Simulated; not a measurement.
# Pt4Si4, a composed functional: a self-consistent calculation at fixed positions

Program: an electronic-structure code (development build), plane waves with its own PAW datasets. The cell is strained, with displaced atoms. It was generated, and needn't be a real material.

## Input

Lengths are in Å, energies in eV and positions fractional. Keys for the starting density, mixing and convergence are left out.

```yaml
crystal:
  lattice:
    - [5.927928, 0.030073, -0.024505]
    - [0.028365, 5.518039, 0.008056]
    - [-0.014884, 0.005188, 3.59159]
  atoms:
    - { symbol: Pt, position: [0.194044, 0.089675, 0.310195] }
    - { symbol: Pt, position: [0.840244, 0.994163, 0.760682] }
    - { symbol: Pt, position: [0.720425, 0.4698, 0.791031] }
    - { symbol: Pt, position: [0.315327, 0.543621, 0.235153] }
    - { symbol: Si, position: [0.608636, 0.194783, 0.251301] }
    - { symbol: Si, position: [0.443882, 0.799213, 0.702294] }
    - { symbol: Si, position: [0.10247, 0.297483, 0.696118] }
    - { symbol: Si, position: [0.917918, 0.678925, 0.228459] }
kpoints:
  mp_grid: { grid: [3, 3, 5], shift: [0.0, 0.5, 0.5] }
magnetization:
  spin_polarized: false
scf:
  occupations: { method: fermi_dirac }
  lower_state_search: "off"
hamiltonian:
  pseudopotentials: { kind: paw }
  xc: { exchange: r2scan, correlation: pbesol }
basis:
  ecutwfc: 500
```

## Result

- Free energy: -52767.3993 eV per cell, -6595.9249 eV per atom (its zero depends on the PAW datasets)
- Energy extrapolated to zero smearing: -52767.3677 eV per cell
- Valence electrons: 88
- k-points at the start of the run: 23
- Spin: not polarised

Electrons near each atom are the smooth valence density's integral over a sphere (radii in Å: Pt 1.40, Si 1.40). The spheres may overlap, only waves up to 11 Å⁻¹ are summed, and the values aren't ionic charges.

| Atom | Electrons |
|---|---|
| Pt 1 | 17.69 |
| Pt 2 | 17.45 |
| Pt 3 | 17.54 |
| Pt 4 | 17.41 |
| Si 5 | 3.76 |
| Si 6 | 3.68 |
| Si 7 | 5.30 |
| Si 8 | 3.78 |

Long-wave Fourier components of the smooth valence density, as the integral over the cell of the density times exp(-iG·r), in electrons:

| h k l | d, Å | Re | Im |
|---|---|---|---|
| 1 0 0 | 5.928 | 4.56 | 0.01 |
| 0 1 0 | 5.518 | -1.77 | -6.50 |
| 1 1 0 | 4.059 | 15.0 | -3.80 |
| 1 -1 0 | 4.018 | 18.0 | 3.21 |
| 0 0 1 | 3.591 | -0.28 | 0.39 |
| 1 0 -1 | 3.083 | 35.8 | 2.30 |
| 1 0 1 | 3.060 | -39.2 | 11.5 |
| 0 1 1 | 3.014 | -7.46 | 4.75 |
| 0 1 -1 | 3.006 | -5.59 | -0.38 |
| 2 0 0 | 2.964 | -28.4 | 6.29 |
| 0 2 0 | 2.759 | 29.6 | -10.2 |
| 1 1 -1 | 2.695 | 1.50 | -1.04 |
| 1 -1 -1 | 2.688 | -5.70 | 3.23 |
| 1 1 1 | 2.685 | 3.91 | 6.93 |

This state isn't known to be the ground state.
